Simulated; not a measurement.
# HoSi3, PBE0: a self-consistent calculation at fixed positions

Program: an electronic-structure code (development build), plane waves with its own PAW datasets. The cell is a known structure type with other elements put in, at an estimated volume. It was generated, and needn't be a real material.

## Input

Lengths are in Å, energies in eV and positions fractional. Keys for the starting density, mixing and convergence are left out.

```yaml
crystal:
  lattice:
    - [4.090029, 0.0, 0.0]
    - [0.0, 4.090029, 0.0]
    - [0.0, 0.0, 4.090029]
  atoms:
    - { symbol: Ho, position: [0.0, 0.0, 0.0] }
    - { symbol: Si, position: [0.0, 0.5, 0.5] }
    - { symbol: Si, position: [0.5, 0.0, 0.5] }
    - { symbol: Si, position: [0.5, 0.5, 0.0] }
kpoints:
  mp_grid: { grid: [3, 3, 3], shift: [0, 0, 0] }
magnetization:
  spin_polarized: false
scf:
  occupations: { method: fermi_dirac }
hamiltonian:
  pseudopotentials: { kind: paw }
  xc: pbe0
basis:
  ecutwfc: 420
```

## Result

The hybrid ran on the mesh above. Its free energy and density were then corrected to a 5×5×5 mesh, by adding the change that a PBE run showed between the two meshes.

- Free energy: -13223.0316 eV per cell, -3305.7579 eV per atom (its zero depends on the PAW datasets)
- Valence electrons: 33
- Spin: not polarised

Electrons near each atom are the smooth valence density's integral over a sphere (radii in Å: Ho 1.40, Si 1.40). The spheres may overlap, only waves up to 11 Å⁻¹ are summed, and the values aren't ionic charges.

| Atom | Electrons |
|---|---|
| Ho 1 | 19.10 |
| Si 2 | 3.25 |
| Si 3 | 3.25 |
| Si 4 | 3.26 |

Long-wave Fourier components of the smooth valence density, as its integral over the cell times exp(-iG·r), in electrons:

| h k l | d, Å | Re | Im |
|---|---|---|---|
| 0 0 1 | 4.090 | 14.2 | 0.00 |
| 0 1 0 | 4.090 | 14.1 | 0.00 |
| 1 0 0 | 4.090 | 14.1 | 0.00 |
| 0 1 1 | 2.892 | 12.1 | 0.00 |
| 0 1 -1 | 2.892 | 12.1 | 0.00 |
| 1 0 1 | 2.892 | 12.1 | 0.00 |
| 1 0 -1 | 2.892 | 12.1 | 0.00 |
| 1 1 0 | 2.892 | 12.1 | 0.00 |
| 1 -1 0 | 2.892 | 12.1 | 0.00 |
| 1 1 1 | 2.361 | 12.1 | 0.00 |
| 1 1 -1 | 2.361 | 12.1 | 0.00 |
| 1 -1 1 | 2.361 | 12.1 | 0.00 |
| 1 -1 -1 | 2.361 | 12.1 | 0.00 |
| 0 0 2 | 2.045 | 9.58 | 0.00 |

A later search on this cell and these settings reached a lower state, so the state above isn't the ground state.
